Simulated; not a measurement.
# Y2Cr2O8, PBE: a self-consistent calculation at fixed positions

Program: an electronic-structure code (development build), plane waves with its own PAW datasets. The cell is disordered. It was generated, and needn't be a real material.

## Input

Lengths are in Å, energies in eV and positions fractional. Keys for the starting density, mixing and convergence are left out.

```yaml
crystal:
  lattice:
    - [4.8362, 0.837063, 0.230939]
    - [0.520963, 5.345674, -0.869425]
    - [0.563003, -0.557515, 6.719808]
  atoms:
    - { symbol: "Y", position: [0.570197, 0.29574, 0.323217] }
    - { symbol: "Y", position: [0.66745, 0.072308, 0.767322] }
    - { symbol: Cr, position: [0.475565, 0.663463, 0.027976] }
    - { symbol: Cr, position: [0.045144, 0.386823, 0.003943] }
    - { symbol: O, position: [0.199383, 0.285299, 0.637165] }
    - { symbol: O, position: [0.051022, 0.634679, 0.771337] }
    - { symbol: O, position: [0.334709, 0.763745, 0.682851] }
    - { symbol: O, position: [0.797997, 0.550432, 0.610664] }
    - { symbol: O, position: [0.010824, 0.494373, 0.357386] }
    - { symbol: O, position: [0.176171, 0.050161, 0.251462] }
    - { symbol: O, position: [0.956991, 0.857755, 0.338535] }
    - { symbol: O, position: [0.071236, 0.953334, 0.98452] }
kpoints:
  mp_grid: { grid: [4, 4, 3], shift: [0.5, 0.5, 0.0] }
magnetization:
  spin_polarized: false
scf:
  occupations: { method: fermi_dirac }
  lower_state_search: "off"
hamiltonian:
  pseudopotentials: { kind: paw }
  xc: pbe
basis:
  ecutwfc: 420
```

## Result

- Free energy: -18970.1356 eV per cell, -1580.8446 eV per atom (its zero depends on the PAW datasets)
- Energy extrapolated to zero smearing: -18969.9068 eV per cell
- Valence electrons: 98
- k-points at the start of the run: 24
- Spin: not polarised

Electrons near each atom are the smooth valence density's integral over a sphere (radii in Å: Y 1.40, Cr 1.40, O 0.95). The spheres may overlap, only waves up to 11 Å⁻¹ are summed, and the values aren't ionic charges.

| Atom | Electrons |
|---|---|
| Y 1 | 8.63 |
| Y 2 | 8.66 |
| Cr 3 | 12.85 |
| Cr 4 | 12.94 |
| O 5 | 5.40 |
| O 6 | 5.34 |
| O 7 | 5.35 |
| O 8 | 5.36 |
| O 9 | 5.38 |
| O 10 | 5.37 |
| O 11 | 5.33 |
| O 12 | 5.42 |

Long-wave Fourier components of the smooth valence density, as its integral over the cell times exp(-iG·r), in electrons:

| h k l | d, Å | Re | Im |
|---|---|---|---|
| 0 0 1 | 6.470 | 11.5 | 2.66 |
| 0 1 0 | 5.065 | -11.4 | 0.89 |
| 1 0 0 | 4.671 | 12.0 | -7.39 |
| 0 1 -1 | 4.647 | 3.29 | 5.19 |
| 1 0 1 | 4.169 | -0.46 | -8.50 |
| 1 1 0 | 4.073 | -1.81 | -4.90 |
| 0 1 1 | 3.548 | -7.41 | 2.98 |
| 1 1 -1 | 3.540 | 8.54 | -4.63 |
| 1 0 -1 | 3.494 | 0.96 | -4.47 |
| 1 1 1 | 3.361 | 2.50 | -17.5 |
| 0 0 2 | 3.235 | -0.04 | 0.06 |
| 0 1 -2 | 3.140 | -17.7 | -2.31 |
| 1 -1 1 | 3.094 | -8.20 | 7.08 |
| 1 -1 0 | 3.024 | -4.66 | 3.49 |

This state isn't known to be the ground state.
